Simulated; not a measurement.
# ScSi2, a composed functional: a self-consistent calculation at fixed positions

Program: an electronic-structure code (development build), plane waves with its own PAW datasets. The cell is a known structure type with other elements put in, at an estimated volume. It was generated, and needn't be a real material.

## Input

Lengths are in Å, energies in eV and positions fractional. Keys for the starting density, mixing and convergence are left out.

```yaml
crystal:
  lattice:
    - [1.83523, 3.178711, 0.0]
    - [-1.83523, 3.178711, 0.0]
    - [0.0, 0.0, 4.101592]
  atoms:
    - { symbol: Sc, position: [0.0, 0.0, 0.0] }
    - { symbol: Si, position: [0.3333, 0.3334, 0.5] }
    - { symbol: Si, position: [0.6666, 0.6667, 0.5] }
kpoints:
  mp_grid: { grid: [6, 6, 5], shift: [0.0, 0.0, 0.0] }
magnetization:
  spin_polarized: false
scf:
  occupations: { method: fermi_dirac, width: 0.0544 }
  lower_state_search: "off"
hamiltonian:
  pseudopotentials: { kind: paw }
  xc: { exchange: r2scan, correlation: pbe }
basis:
  ecutwfc: 500
```

## Result

- Free energy: -3419.2049 eV per cell, -1139.7350 eV per atom (its zero depends on the PAW datasets)
- Energy extrapolated to zero smearing: -3419.1981 eV per cell
- Valence electrons: 19
- k-points at the start of the run: 39
- Spin: not polarised

Electrons near each atom are the smooth valence density's integral over a sphere (radii in Å: Sc 1.40, Si 1.40). The spheres may overlap, only waves up to 11 Å⁻¹ are summed, and the values aren't ionic charges.

| Atom | Electrons |
|---|---|
| Sc 1 | 9.53 |
| Si 2 | 4.23 |
| Si 3 | 4.23 |

Long-wave Fourier components of the smooth valence density, as its integral over the cell times exp(-iG·r), in electrons:

| h k l | d, Å | Re | Im |
|---|---|---|---|
| 0 0 1 | 4.102 | 3.71 | 0.00 |
| 1 0 0 | 3.179 | 5.28 | 0.00 |
| 0 1 0 | 3.179 | 5.28 | 0.00 |
| 1 1 0 | 3.179 | 5.28 | 0.00 |
| 0 1 1 | 2.513 | 5.90 | 0.00 |
| 0 1 -1 | 2.513 | 5.90 | 0.00 |
| 1 0 1 | 2.513 | 5.90 | 0.00 |
| 1 0 -1 | 2.513 | 5.90 | 0.00 |
| 1 1 1 | 2.513 | 5.90 | 0.00 |
| 1 1 -1 | 2.513 | 5.90 | 0.00 |
| 0 0 2 | 2.051 | 4.34 | 0.00 |
| 1 -1 0 | 1.835 | 3.32 | 0.00 |
| 2 1 0 | 1.835 | 3.32 | 0.00 |
| 1 2 0 | 1.835 | 3.32 | 0.00 |

This state isn't known to be the ground state.
